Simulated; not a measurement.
# O4ITiBi2, PBEsol with spin-orbit coupling: a self-consistent calculation at fixed positions

Program: an electronic-structure code (development build), plane waves with its own PAW datasets. The cell is a known structure type with other elements put in, at an estimated volume. It was generated, and needn't be a real material.

## Input

Lengths are in Å, energies in eV and positions fractional. Keys for the starting density, mixing and convergence are left out.

```yaml
crystal:
  lattice:
    - [3.893587, 0.0, 0.0]
    - [0.0, 3.893587, 0.0]
    - [0.0, 0.0, 9.436234]
  atoms:
    - { symbol: O, position: [0.5, 0.0, 0.85] }
    - { symbol: O, position: [0.0, 0.5, 0.85] }
    - { symbol: O, position: [0.5, 0.0, 0.15] }
    - { symbol: O, position: [0.0, 0.5, 0.15] }
    - { symbol: I, position: [0.0, 0.0, 0.5] }
    - { symbol: Ti, position: [0.0, 0.0, 0.0], spin: 1, spin_axis: [0.0, 0.0, 1.0] }
    - { symbol: Bi, position: [0.5, 0.5, 0.7365] }
    - { symbol: Bi, position: [0.5, 0.5, 0.2635] }
kpoints:
  mp_grid: { grid: [5, 5, 2], shift: [0.0, 0.0, 0.0] }
magnetization:
  noncollinear: true
  spin_orbit: true
scf:
  occupations: { method: fermi_dirac, width: 0.0904 }
hamiltonian:
  pseudopotentials: { kind: paw_fr }
  xc: pbesol
basis:
  ecutwfc: 420
```

## Result

- Free energy: -36719.0426 eV per cell, -4589.8803 eV per atom (its zero depends on the PAW datasets)
- Energy extrapolated to zero smearing: -36718.9882 eV per cell
- Valence electrons: 83
- k-points at the start of the run: 12
- Spin: spinor wavefunctions
- Total spin moment of the cell: about (0.0, 0.0, 1.0) μB

Electrons near each atom are the smooth valence density's integral over a sphere (radii in Å: O 0.95, I 1.40, Ti 1.40, Bi 1.40). The spheres may overlap, only waves up to 11 Å⁻¹ are summed, and the values aren't ionic charges. The spin moments are the program's own, under a smooth weight round each atom that overlaps its neighbours', so an atom can show some of a neighbour's spin and they needn't add up to the total.

| Atom | Electrons | Spin moment (x, y, z), μB |
|---|---|---|
| O 1 | 5.60 | 0.00, 0.00, 0.00 |
| O 2 | 5.60 | 0.00, 0.00, 0.00 |
| O 3 | 5.60 | 0.00, 0.00, 0.00 |
| O 4 | 5.60 | 0.00, 0.00, 0.00 |
| I 5 | 15.12 | 0.00, 0.00, 0.00 |
| Ti 6 | 10.37 | 0.00, 0.00, 0.82 |
| Bi 7 | 12.81 | 0.00, 0.00, 0.01 |
| Bi 8 | 12.81 | 0.00, 0.00, 0.01 |

Long-wave Fourier components of the smooth valence density, as its integral over the cell times exp(-iG·r), in electrons:

| h k l | d, Å | Re | Im |
|---|---|---|---|
| 0 0 1 | 9.436 | 6.59 | 0.00 |
| 0 0 2 | 4.718 | -5.62 | 0.00 |
| 0 1 0 | 3.894 | 1.11 | 0.00 |
| 1 0 0 | 3.894 | 1.11 | 0.00 |
| 0 1 1 | 3.599 | -1.85 | 0.00 |
| 0 1 -1 | 3.599 | -1.85 | 0.00 |
| 1 0 1 | 3.599 | -1.85 | 0.00 |
| 1 0 -1 | 3.599 | -1.85 | 0.00 |
| 0 0 3 | 3.145 | -16.4 | 0.00 |
| 0 1 2 | 3.003 | 32.8 | 0.00 |
| 0 1 -2 | 3.003 | 32.8 | 0.00 |
| 1 0 2 | 3.003 | 32.8 | 0.00 |
| 1 0 -2 | 3.003 | 32.8 | 0.00 |
| 1 1 0 | 2.753 | 13.4 | 0.00 |

This state isn't known to be the ground state.
